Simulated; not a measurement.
# Br6Rb2Au2, r2SCAN: a self-consistent calculation at fixed positions

Program: an electronic-structure code (development build), plane waves with its own PAW datasets. The cell is a crystal's, with a point defect. It was generated, and needn't be a real material.

## Input

Lengths are in Å, energies in eV and positions fractional. Keys for the starting density, mixing and convergence are left out.

```yaml
crystal:
  lattice:
    - [0.030652, 7.231345, -0.017423]
    - [3.10151, -3.615492, 5.514691]
    - [5.417919, 3.651548, -5.59285]
  atoms:
    - { symbol: Br, position: [0.275601, 0.198579, 0.630766] }
    - { symbol: Br, position: [0.700174, 0.782832, 0.3777] }
    - { symbol: Br, position: [0.010055, 0.013251, 0.003623] }
    - { symbol: Rb, position: [0.769915, 0.28386, 0.747719] }
    - { symbol: Rb, position: [0.246892, 0.718024, 0.238071] }
    - { symbol: Au, position: [0.492538, 0.512303, 0.492995] }
    - { symbol: Br, position: [0.268977, 0.224713, 0.157549] }
    - { symbol: Br, position: [0.188741, 0.753525, 0.841115] }
    - { symbol: Br, position: [0.712643, 0.744052, 0.836152] }
    - { symbol: Au, position: [0.804098, 0.246748, 0.164773] }
kpoints:
  mp_grid: { grid: [3, 3, 3], shift: [0.0, 0.5, 0.5] }
magnetization:
  spin_polarized: false
scf:
  occupations: { method: fermi_dirac }
  lower_state_search: "off"
hamiltonian:
  pseudopotentials: { kind: paw }
  xc: r2scan
basis:
  ecutwfc: 500
```

## Result

- Free energy: -49644.8752 eV per cell, -4964.4875 eV per atom (its zero depends on the PAW datasets)
- Energy extrapolated to zero smearing: -49644.8751 eV per cell
- Valence electrons: 98
- k-points at the start of the run: 14
- Spin: not polarised

Electrons near each atom are the smooth valence density's integral over a sphere (radii in Å: Br 1.40, Rb 1.40, Au 1.40). The spheres may overlap, only waves up to 11 Å⁻¹ are summed, and the values aren't ionic charges.

| Atom | Electrons |
|---|---|
| Br 1 | 6.11 |
| Br 2 | 6.46 |
| Br 3 | 6.37 |
| Rb 4 | 7.45 |
| Rb 5 | 7.44 |
| Au 6 | 18.04 |
| Br 7 | 6.18 |
| Br 8 | 6.16 |
| Br 9 | 6.08 |
| Au 10 | 17.81 |

Long-wave Fourier components of the smooth valence density, as its integral over the cell times exp(-iG·r), in electrons:

| h k l | d, Å | Re | Im |
|---|---|---|---|
| 0 0 1 | 7.452 | -0.85 | -10.3 |
| 0 1 0 | 6.069 | -9.95 | -9.87 |
| 1 -1 1 | 6.067 | -12.9 | 8.15 |
| 1 0 0 | 6.041 | -7.14 | 9.06 |
| 0 1 -1 | 5.534 | 26.8 | -6.79 |
| 1 0 1 | 5.480 | 28.5 | 3.03 |
| 1 -1 0 | 5.440 | 7.64 | 6.13 |
| 1 -1 2 | 4.205 | 34.4 | 10.2 |
| 1 0 -1 | 4.170 | 20.1 | 6.22 |
| 0 1 1 | 4.164 | 11.0 | -6.36 |
| 0 0 2 | 3.726 | -4.84 | -8.47 |
| 0 1 -2 | 3.672 | 21.3 | 8.34 |
| 1 0 2 | 3.646 | -13.1 | -10.5 |
| 1 1 0 | 3.643 | 28.1 | -6.70 |

This state isn't known to be the ground state.
